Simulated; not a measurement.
# ZnMg3N8Be8, r2SCAN: a self-consistent calculation at fixed positions

Program: an electronic-structure code (development build), plane waves with its own PAW datasets. The cell is a crystal's, with a point defect. It was generated, and needn't be a real material.

## Input

Lengths are in Å, energies in eV and positions fractional. Keys for the starting density, mixing and convergence are left out.

```yaml
crystal:
  lattice:
    - [1.348753, 2.749842, -4.967114]
    - [-2.839115, 5.516331, -0.032752]
    - [1.425903, 2.729273, 4.979173]
  atoms:
    - { symbol: Zn, position: [0.977945, 0.017194, 0.982475] }
    - { symbol: Mg, position: [0.988672, 0.523176, 0.995251] }
    - { symbol: Mg, position: [0.46891, 0.002315, 0.480179] }
    - { symbol: Mg, position: [0.506577, 0.475505, 0.507636] }
    - { symbol: "N", position: [0.015412, 0.184099, 0.319725] }
    - { symbol: "N", position: [0.05624, 0.643599, 0.313657] }
    - { symbol: "N", position: [0.552267, 0.149018, 0.812268] }
    - { symbol: "N", position: [0.528769, 0.688214, 0.783233] }
    - { symbol: "N", position: [0.491449, 0.325027, 0.208036] }
    - { symbol: "N", position: [0.452284, 0.839573, 0.165515] }
    - { symbol: "N", position: [0.941362, 0.336216, 0.68867] }
    - { symbol: "N", position: [0.974333, 0.813703, 0.72038] }
    - { symbol: Be, position: [0.383409, 0.140517, 0.001798] }
    - { symbol: Be, position: [0.331875, 0.650142, 0.969497] }
    - { symbol: Be, position: [0.846781, 0.172659, 0.47206] }
    - { symbol: Be, position: [0.859945, 0.644338, 0.495666] }
    - { symbol: Be, position: [0.174076, 0.305854, 0.544148] }
    - { symbol: Be, position: [0.17888, 0.802799, 0.555186] }
    - { symbol: Be, position: [0.656282, 0.325903, 0.030203] }
    - { symbol: Be, position: [0.665667, 0.813733, 0.03482] }
kpoints:
  mp_grid: { grid: [4, 4, 4], shift: [0.5, 0.5, 0.5] }
magnetization:
  spin_polarized: false
scf:
  occupations: { method: fermi_dirac }
  lower_state_search: "off"
hamiltonian:
  pseudopotentials: { kind: paw }
  xc: r2scan
basis:
  ecutwfc: 500
```

## Result

- Free energy: -12947.9013 eV per cell, -647.3951 eV per atom (its zero depends on the PAW datasets)
- Energy extrapolated to zero smearing: -12947.9013 eV per cell
- Valence electrons: 98
- k-points at the start of the run: 32
- Spin: not polarised

Electrons near each atom are the smooth valence density's integral over a sphere (radii in Å: Zn 1.40, Mg 1.40, N 1.02, Be 1.31). The spheres may overlap, only waves up to 11 Å⁻¹ are summed, and the values aren't ionic charges.

| Atom | Electrons |
|---|---|
| Zn 1 | 11.85 |
| Mg 2 | 9.90 |
| Mg 3 | 9.76 |
| Mg 4 | 9.95 |
| N 5 | 5.21 |
| N 6 | 5.11 |
| N 7 | 5.19 |
| N 8 | 5.18 |
| N 9 | 5.24 |
| N 10 | 5.14 |
| N 11 | 5.14 |
| N 12 | 5.17 |
| Be 13 | 3.37 |
| Be 14 | 3.78 |
| Be 15 | 4.06 |
| Be 16 | 3.20 |
| Be 17 | 3.54 |
| Be 18 | 3.41 |
| Be 19 | 3.52 |
| Be 20 | 3.57 |

Long-wave Fourier components of the smooth valence density, as its integral over the cell times exp(-iG·r), in electrons:

| h k l | d, Å | Re | Im |
|---|---|---|---|
| 0 1 0 | 5.025 | 1.39 | -1.26 |
| 1 0 -1 | 4.973 | 24.7 | 1.20 |
| 1 1 0 | 4.819 | 2.38 | 0.05 |
| 0 1 1 | 4.803 | 1.49 | 3.59 |
| 0 0 1 | 4.471 | 1.64 | 1.60 |
| 1 0 0 | 4.427 | 1.42 | 1.68 |
| 1 1 -1 | 3.563 | 0.89 | 0.69 |
| 1 -1 -1 | 3.507 | 1.01 | 0.54 |
| 1 1 1 | 3.051 | 0.94 | 3.42 |
| 1 2 0 | 2.958 | 0.72 | -6.77 |
| 0 2 1 | 2.938 | 1.86 | -5.04 |
| 2 1 -1 | 2.844 | 0.87 | -0.48 |
| 1 -1 -2 | 2.834 | 2.68 | -1.09 |
| 1 0 -2 | 2.774 | 1.14 | -3.93 |

This state isn't known to be the ground state.
